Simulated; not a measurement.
# O8CoW2Zr2, r2SCAN: a self-consistent calculation at fixed positions

Program: an electronic-structure code (development build), plane waves with its own PAW datasets. The cell is a slab in vacuum. It was generated, and needn't be a real material.

## Input

Lengths are in Å, energies in eV and positions fractional. Keys for the starting density, mixing and convergence are left out.

```yaml
crystal:
  lattice:
    - [5.784999, 0.0, 0.0]
    - [-2.079023, -6.458103, 0.0]
    - [0.0, 0.0, 20.43145318]
  atoms:
    - { symbol: O, position: [0.750185, 0.600152, 0.57787859] }
    - { symbol: O, position: [0.783857, 0.036743, 0.42869511] }
    - { symbol: Co, position: [0.760375, 0.816566, 0.50177011] }
    - { symbol: W, position: [0.758017, 0.338717, 0.58397477] }
    - { symbol: W, position: [0.781799, 0.308832, 0.41602523] }
    - { symbol: O, position: [0.881137, 0.627311, 0.42520411] }
    - { symbol: O, position: [0.628829, 0.013113, 0.57716039] }
    - { symbol: O, position: [0.998557, 0.338974, 0.51898368] }
    - { symbol: O, position: [0.532338, 0.310883, 0.48260112] }
    - { symbol: O, position: [0.411049, 0.699571, 0.46511381] }
    - { symbol: O, position: [0.1259, 0.956906, 0.54020267] }
    - { symbol: Zr, position: [0.209277, 0.146427, 0.45718908] }
    - { symbol: Zr, position: [0.328277, 0.483303, 0.54546609] }
kpoints:
  mp_grid: { grid: [3, 3, 1], shift: [0.0, 0.0, 0.0] }
magnetization:
  spin_polarized: false
scf:
  occupations: { method: fermi_dirac, width: 0.0384 }
  lower_state_search: "off"
hamiltonian:
  pseudopotentials: { kind: paw }
  xc: r2scan
efield:
  axis: 3
  dipole_correction: true
  amplitude: -0.143
basis:
  ecutwfc: 500
```

## Result

- Free energy: -38854.4109 eV per cell, -2988.8008 eV per atom (its zero depends on the PAW datasets)
- Energy extrapolated to zero smearing: -38854.3813 eV per cell
- Valence electrons: 117
- k-points at the start of the run: 5
- Spin: not polarised

Electrons near each atom are the smooth valence density's integral over a sphere (radii in Å: O 0.95, Co 1.39, W 1.40, Zr 1.40). The spheres may overlap, only waves up to 11 Å⁻¹ are summed, and the values aren't ionic charges.

| Atom | Electrons |
|---|---|
| O 1 | 5.75 |
| O 2 | 5.70 |
| Co 3 | 16.26 |
| W 4 | 12.78 |
| W 5 | 12.53 |
| O 6 | 5.50 |
| O 7 | 5.47 |
| O 8 | 5.85 |
| O 9 | 5.84 |
| O 10 | 5.49 |
| O 11 | 5.49 |
| Zr 12 | 10.22 |
| Zr 13 | 10.20 |

Long-wave Fourier components of the smooth valence density, as its integral over the cell times exp(-iG·r), in electrons:

| h k l | d, Å | Re | Im |
|---|---|---|---|
| 0 0 1 | 20.431 | -108 | 0.98 |
| 0 0 2 | 10.216 | 83.7 | -1.58 |
| 0 0 3 | 6.811 | -51.9 | 1.63 |
| 0 1 0 | 6.458 | -6.47 | -12.5 |
| 0 1 1 | 6.158 | 3.59 | 6.60 |
| 0 1 -1 | 6.158 | 6.64 | 13.3 |
| 1 0 0 | 5.507 | 2.46 | 33.1 |
| 0 1 2 | 5.459 | 1.06 | 2.65 |
| 0 1 -2 | 5.459 | -4.32 | -9.24 |
| 1 0 1 | 5.317 | -2.30 | -32.0 |
| 1 0 -1 | 5.317 | -1.72 | -25.4 |
| 0 0 4 | 5.108 | 21.3 | -1.15 |
| 1 -1 0 | 5.018 | 5.45 | 1.08 |
| 1 -1 1 | 4.873 | -7.50 | -1.85 |

This state isn't known to be the ground state.
